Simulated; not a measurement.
# B6Si, r2SCAN: a self-consistent calculation at fixed positions

Program: an electronic-structure code (development build), plane waves with its own PAW datasets. The cell is strained, with displaced atoms. It was generated, and needn't be a real material.

## Input

Lengths are in Å, energies in eV and positions fractional. Keys for the starting density, mixing and convergence are left out.

```yaml
crystal:
  lattice:
    - [4.193596, 0.019021, -0.014338]
    - [0.019021, 4.081809, -0.018516]
    - [-0.014338, -0.018516, 4.135278]
  atoms:
    - { symbol: B, position: [0.212158, 0.505395, 0.495014] }
    - { symbol: B, position: [0.508451, 0.202774, 0.514249] }
    - { symbol: B, position: [0.789732, 0.504453, 0.514988] }
    - { symbol: B, position: [0.506899, 0.78844, 0.486877] }
    - { symbol: B, position: [0.485575, 0.48723, 0.227184] }
    - { symbol: B, position: [0.494213, 0.49462, 0.799775] }
    - { symbol: Si, position: [0.008023, 0.996327, 0.002286] }
kpoints:
  mp_grid: { grid: [4, 5, 4], shift: [0.5, 0.0, 0.0] }
magnetization:
  spin_polarized: false
scf:
  occupations: { method: gaussian, width: 0.0802 }
  lower_state_search: "off"
hamiltonian:
  pseudopotentials: { kind: paw }
  xc: r2scan
basis:
  ecutwfc: 500
```

## Result

- Free energy: -1574.2135 eV per cell, -224.8876 eV per atom (its zero depends on the PAW datasets)
- Energy extrapolated to zero smearing: -1574.2135 eV per cell
- Valence electrons: 22
- k-points at the start of the run: 40
- Spin: not polarised

Electrons near each atom are the smooth valence density's integral over a sphere (radii in Å: B 1.15, Si 1.40). The spheres may overlap, only waves up to 11 Å⁻¹ are summed, and the values aren't ionic charges.

| Atom | Electrons |
|---|---|
| B 1 | 3.65 |
| B 2 | 3.69 |
| B 3 | 3.59 |
| B 4 | 3.74 |
| B 5 | 3.80 |
| B 6 | 3.55 |
| Si 7 | 2.41 |

Long-wave Fourier components of the smooth valence density, as its integral over the cell times exp(-iG·r), in electrons:

| h k l | d, Å | Re | Im |
|---|---|---|---|
| 1 0 0 | 4.193 | -5.46 | -0.16 |
| 0 0 1 | 4.135 | -5.44 | 0.02 |
| 0 1 0 | 4.082 | -5.25 | -0.04 |
| 1 0 -1 | 2.954 | 2.57 | -0.28 |
| 1 1 0 | 2.938 | 2.18 | 0.38 |
| 1 0 1 | 2.934 | 2.07 | -0.13 |
| 0 1 -1 | 2.918 | 2.02 | -0.12 |
| 1 -1 0 | 2.912 | 2.13 | 0.02 |
| 0 1 1 | 2.892 | 2.27 | -0.14 |
| 1 1 -1 | 2.408 | 1.67 | 0.08 |
| 1 1 1 | 2.383 | 1.72 | -0.07 |
| 1 -1 1 | 2.382 | 1.99 | -0.16 |
| 1 -1 -1 | 2.379 | 1.37 | 0.03 |
| 2 0 0 | 2.097 | 1.58 | 0.05 |

This state isn't known to be the ground state.
